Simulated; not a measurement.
# O2V2Cs2, a composed functional: a self-consistent calculation at fixed positions

Program: an electronic-structure code (development build), plane waves with its own PAW datasets. The cell is a known structure type with other elements put in, at an estimated volume. It was generated, and needn't be a real material.

## Input

Lengths are in Å, energies in eV and positions fractional. Keys for the starting density, mixing and convergence are left out.

```yaml
crystal:
  lattice:
    - [5.95819988, 0.0, 0.0]
    - [2.97910044, -5.17037281, 0.0]
    - [0.0, 0.0, -5.13704165]
  atoms:
    - { symbol: O, position: [0.8739, 0.2522, 0.75] }
    - { symbol: O, position: [0.1261, 0.7478, 0.25] }
    - { symbol: V, position: [0.0, 0.0, 0.0], spin: 2.0 }
    - { symbol: V, position: [0.0, 0.0, 0.5], spin: 2.0 }
    - { symbol: Cs, position: [0.3285, 0.343, 0.75] }
    - { symbol: Cs, position: [0.6715, 0.657, 0.25] }
kpoints:
  mp_grid: { grid: [2, 2, 2], shift: [0, 0, 0] }
magnetization:
  spin_polarized: true
scf:
  occupations: { method: fermi_dirac }
hamiltonian:
  pseudopotentials: { kind: paw }
  xc:
    exchange: pbe
    correlation: pbe
    exx: { coeff: 0.492, omega: 0.292 }
basis:
  ecutwfc: 420
```

## Result

The hybrid ran on the mesh above. Its free energy and density were then corrected to a 4×4×4 mesh, by adding the change that a PBE run showed between the two meshes.

- Free energy: -18318.1029 eV per cell, -3053.0172 eV per atom (its zero depends on the PAW datasets)
- Valence electrons: 56
- Spin: collinear
- Total spin moment of the cell: about 1.2 μB

Electrons near each atom are the smooth valence density's integral over a sphere (radii in Å: O 0.95, V 1.40, Cs 1.40). The spheres may overlap, only waves up to 11 Å⁻¹ are summed, and the values aren't ionic charges. The spin moments are the program's own, from other spheres that don't overlap.

| Atom | Electrons | Spin moment, μB |
|---|---|---|
| O 1 | 5.84 | 0.05 |
| O 2 | 5.84 | 0.05 |
| V 3 | 12.91 | 1.83 |
| V 4 | 12.78 | -1.41 |
| Cs 5 | 6.71 | 0.01 |
| Cs 6 | 6.71 | 0.01 |

Long-wave Fourier components of the smooth valence density, as its integral over the cell times exp(-iG·r), in electrons:

| h k l | d, Å | Re | Im |
|---|---|---|---|
| 0 1 0 | 5.170 | 15.1 | 0.00 |
| 1 0 0 | 5.163 | 24.1 | 0.00 |
| 1 1 0 | 5.163 | 24.1 | 0.00 |
| 0 0 1 | 5.137 | 0.10 | 0.00 |
| 0 1 1 | 3.644 | 17.0 | 0.00 |
| 0 1 -1 | 3.644 | -16.8 | 0.00 |
| 1 0 1 | 3.641 | 0.26 | 0.00 |
| 1 0 -1 | 3.641 | -0.02 | 0.00 |
| 1 1 1 | 3.641 | -0.02 | 0.00 |
| 1 1 -1 | 3.641 | 0.26 | 0.00 |
| 1 2 0 | 2.984 | 15.9 | 0.00 |
| 1 -1 0 | 2.984 | 15.9 | 0.00 |
| 2 1 0 | 2.979 | 31.6 | 0.00 |
| 0 2 0 | 2.585 | 5.14 | 0.00 |

This state isn't known to be the ground state.
